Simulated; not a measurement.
# Bi2K2F12, PBE: a self-consistent calculation at fixed positions

Program: an electronic-structure code (development build), plane waves with its own PAW datasets. The cell is strained, with displaced atoms. It was generated, and needn't be a real material.

## Input

Lengths are in Å, energies in eV and positions fractional. Keys for the starting density, mixing and convergence are left out.

```yaml
crystal:
  lattice:
    - [5.483079, -0.0108, -0.010458]
    - [-0.0108, 5.385649, -0.026978]
    - [-0.020067, -0.051765, 10.294033]
  atoms:
    - { symbol: Bi, position: [0.96019, 0.995273, 0.242483] }
    - { symbol: Bi, position: [0.990145, 0.997337, 0.740849] }
    - { symbol: K, position: [0.481567, 0.510856, 0.997837] }
    - { symbol: K, position: [0.486428, 0.486937, 0.490357] }
    - { symbol: F, position: [0.281391, 0.705668, 0.25321] }
    - { symbol: F, position: [0.710589, 0.696351, 0.724824] }
    - { symbol: F, position: [0.699178, 0.274627, 0.258366] }
    - { symbol: F, position: [0.286743, 0.281355, 0.734768] }
    - { symbol: F, position: [0.295493, 0.12698, 0.104502] }
    - { symbol: F, position: [0.11508, 0.736977, 0.877409] }
    - { symbol: F, position: [0.722965, 0.865927, 0.112287] }
    - { symbol: F, position: [0.849409, 0.28159, 0.894521] }
    - { symbol: F, position: [0.71786, 0.104444, 0.611862] }
    - { symbol: F, position: [0.865409, 0.744079, 0.396927] }
    - { symbol: F, position: [0.295857, 0.86577, 0.607157] }
    - { symbol: F, position: [0.141551, 0.284846, 0.413334] }
kpoints:
  mp_grid: { grid: [4, 4, 2], shift: [0.5, 0.0, 0.0] }
magnetization:
  spin_polarized: false
scf:
  occupations: { method: fermi_dirac }
  lower_state_search: "off"
hamiltonian:
  pseudopotentials: { kind: paw }
  xc: pbe
basis:
  ecutwfc: 420
```

## Result

- Free energy: -37566.2244 eV per cell, -2347.8890 eV per atom (its zero depends on the PAW datasets)
- Energy extrapolated to zero smearing: -37566.1527 eV per cell
- Valence electrons: 132
- k-points at the start of the run: 16
- Spin: not polarised

Electrons near each atom are the smooth valence density's integral over a sphere (radii in Å: Bi 1.40, K 1.40, F 0.96). The spheres may overlap, only waves up to 11 Å⁻¹ are summed, and the values aren't ionic charges.

| Atom | Electrons |
|---|---|
| Bi 1 | 12.61 |
| Bi 2 | 12.54 |
| K 3 | 7.82 |
| K 4 | 7.86 |
| F 5 | 6.54 |
| F 6 | 6.57 |
| F 7 | 6.62 |
| F 8 | 6.57 |
| F 9 | 6.55 |
| F 10 | 6.62 |
| F 11 | 6.68 |
| F 12 | 6.57 |
| F 13 | 6.61 |
| F 14 | 6.60 |
| F 15 | 6.56 |
| F 16 | 6.54 |

Long-wave Fourier components of the smooth valence density, as its integral over the cell times exp(-iG·r), in electrons:

| h k l | d, Å | Re | Im |
|---|---|---|---|
| 0 0 1 | 10.294 | -3.40 | 0.90 |
| 1 0 0 | 5.483 | 13.0 | 2.85 |
| 0 1 0 | 5.385 | 17.3 | 1.33 |
| 0 0 2 | 5.147 | -22.1 | -4.17 |
| 1 0 -1 | 4.847 | -1.85 | -0.97 |
| 1 0 1 | 4.832 | 2.05 | 2.47 |
| 0 1 -1 | 4.792 | -0.05 | 0.10 |
| 0 1 1 | 4.752 | 0.14 | -0.20 |
| 1 -1 0 | 3.850 | 27.0 | 2.56 |
| 1 1 0 | 3.834 | 25.0 | 7.44 |
| 1 0 -2 | 3.760 | -21.8 | -22.8 |
| 1 0 2 | 3.745 | -21.4 | 14.0 |
| 0 1 -2 | 3.740 | -23.7 | 19.5 |
| 0 1 2 | 3.702 | -20.8 | -24.1 |

This state isn't known to be the ground state.
